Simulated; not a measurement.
# PrHf7O16, r2SCAN: a self-consistent calculation at fixed positions

Program: an electronic-structure code (development build), plane waves with its own PAW datasets. The cell is a crystal's, with a point defect. It was generated, and needn't be a real material.

## Input

Lengths are in Å, energies in eV and positions fractional. Keys for the starting density, mixing and convergence are left out.

```yaml
crystal:
  lattice:
    - [0.0, 5.14993641, 5.14993641]
    - [5.14993641, 0.0, 5.14993641]
    - [5.14993641, 5.14993641, 0.0]
  atoms:
    - { symbol: Pr, position: [0.0, 0.0, 0.0], spin: 1.0 }
    - { symbol: Hf, position: [0.0, 0.0, 0.5] }
    - { symbol: Hf, position: [0.0, 0.5, 0.0] }
    - { symbol: Hf, position: [0.0, 0.5, 0.5] }
    - { symbol: Hf, position: [0.5, 0.0, 0.0] }
    - { symbol: Hf, position: [0.5, 0.0, 0.5] }
    - { symbol: Hf, position: [0.5, 0.5, 0.0] }
    - { symbol: Hf, position: [0.5, 0.5, 0.5] }
    - { symbol: O, position: [0.125, 0.125, 0.125] }
    - { symbol: O, position: [0.125, 0.125, 0.625] }
    - { symbol: O, position: [0.125, 0.625, 0.125] }
    - { symbol: O, position: [0.125, 0.625, 0.625] }
    - { symbol: O, position: [0.625, 0.125, 0.125] }
    - { symbol: O, position: [0.625, 0.125, 0.625] }
    - { symbol: O, position: [0.625, 0.625, 0.125] }
    - { symbol: O, position: [0.625, 0.625, 0.625] }
    - { symbol: O, position: [0.375, 0.375, 0.375] }
    - { symbol: O, position: [0.375, 0.375, 0.875] }
    - { symbol: O, position: [0.375, 0.875, 0.375] }
    - { symbol: O, position: [0.375, 0.875, 0.875] }
    - { symbol: O, position: [0.875, 0.375, 0.375] }
    - { symbol: O, position: [0.875, 0.375, 0.875] }
    - { symbol: O, position: [0.875, 0.875, 0.375] }
    - { symbol: O, position: [0.875, 0.875, 0.875] }
kpoints:
  mp_grid: { grid: [3, 3, 3], shift: [0.0, 0.0, 0.0] }
magnetization:
  spin_polarized: true
scf:
  occupations: { method: fermi_dirac }
hamiltonian:
  pseudopotentials: { kind: paw }
  xc: r2scan
basis:
  ecutwfc: 500
```

## Result

- Free energy: -126222.9208 eV per cell, -5259.2884 eV per atom (its zero depends on the PAW datasets)
- Energy extrapolated to zero smearing: -126222.9155 eV per cell
- Valence electrons: 291
- k-points at the start of the run: 14 (the crystal's symmetry wasn't imposed)
- Spin: collinear

Electrons near each atom are the smooth valence density's integral over a sphere (radii in Å: Pr 1.40, Hf 1.40, O 0.95). The spheres may overlap, only waves up to 11 Å⁻¹ are summed, and the values aren't ionic charges. The spin moments are the program's own, from other spheres that don't overlap.

| Atom | Electrons | Spin moment, μB |
|---|---|---|
| Pr 1 | 10.82 | 1.02 |
| Hf 2 | 23.93 | 0.00 |
| Hf 3 | 23.93 | 0.00 |
| Hf 4 | 23.93 | 0.00 |
| Hf 5 | 23.93 | 0.00 |
| Hf 6 | 23.93 | 0.00 |
| Hf 7 | 23.93 | 0.00 |
| Hf 8 | 23.93 | 0.00 |
| O 9 | 5.82 | -0.01 |
| O 10 | 5.82 | -0.01 |
| O 11 | 5.82 | -0.01 |
| O 12 | 5.82 | 0.00 |
| O 13 | 5.82 | -0.01 |
| O 14 | 5.82 | 0.00 |
| O 15 | 5.82 | 0.00 |
| O 16 | 5.82 | 0.00 |
| O 17 | 5.82 | 0.00 |
| O 18 | 5.82 | 0.00 |
| O 19 | 5.82 | 0.00 |
| O 20 | 5.82 | -0.01 |
| O 21 | 5.82 | 0.00 |
| O 22 | 5.82 | -0.01 |
| O 23 | 5.82 | -0.01 |
| O 24 | 5.82 | -0.01 |

Long-wave Fourier components of the smooth valence density, as its integral over the cell times exp(-iG·r), in electrons:

| h k l | d, Å | Re | Im |
|---|---|---|---|
| 0 0 1 | 5.947 | -12.7 | 0.00 |
| 0 1 0 | 5.947 | -12.7 | 0.00 |
| 1 0 0 | 5.947 | -12.7 | 0.00 |
| 1 1 1 | 5.947 | -12.7 | 0.00 |
| 0 1 1 | 5.150 | -12.6 | 0.00 |
| 1 0 1 | 5.150 | -12.6 | 0.00 |
| 1 1 0 | 5.150 | -12.6 | 0.00 |
| 0 1 -1 | 3.642 | -12.2 | 0.00 |
| 1 0 -1 | 3.642 | -12.2 | 0.00 |
| 1 1 2 | 3.642 | -12.2 | 0.00 |
| 1 2 1 | 3.642 | -12.2 | 0.00 |
| 1 -1 0 | 3.642 | -12.2 | 0.00 |
| 2 1 1 | 3.642 | -12.2 | 0.00 |
| 0 1 2 | 3.106 | -11.8 | 0.00 |

This state isn't known to be the ground state. An open f shell has many self-consistent states, and a run often ends in a higher one.
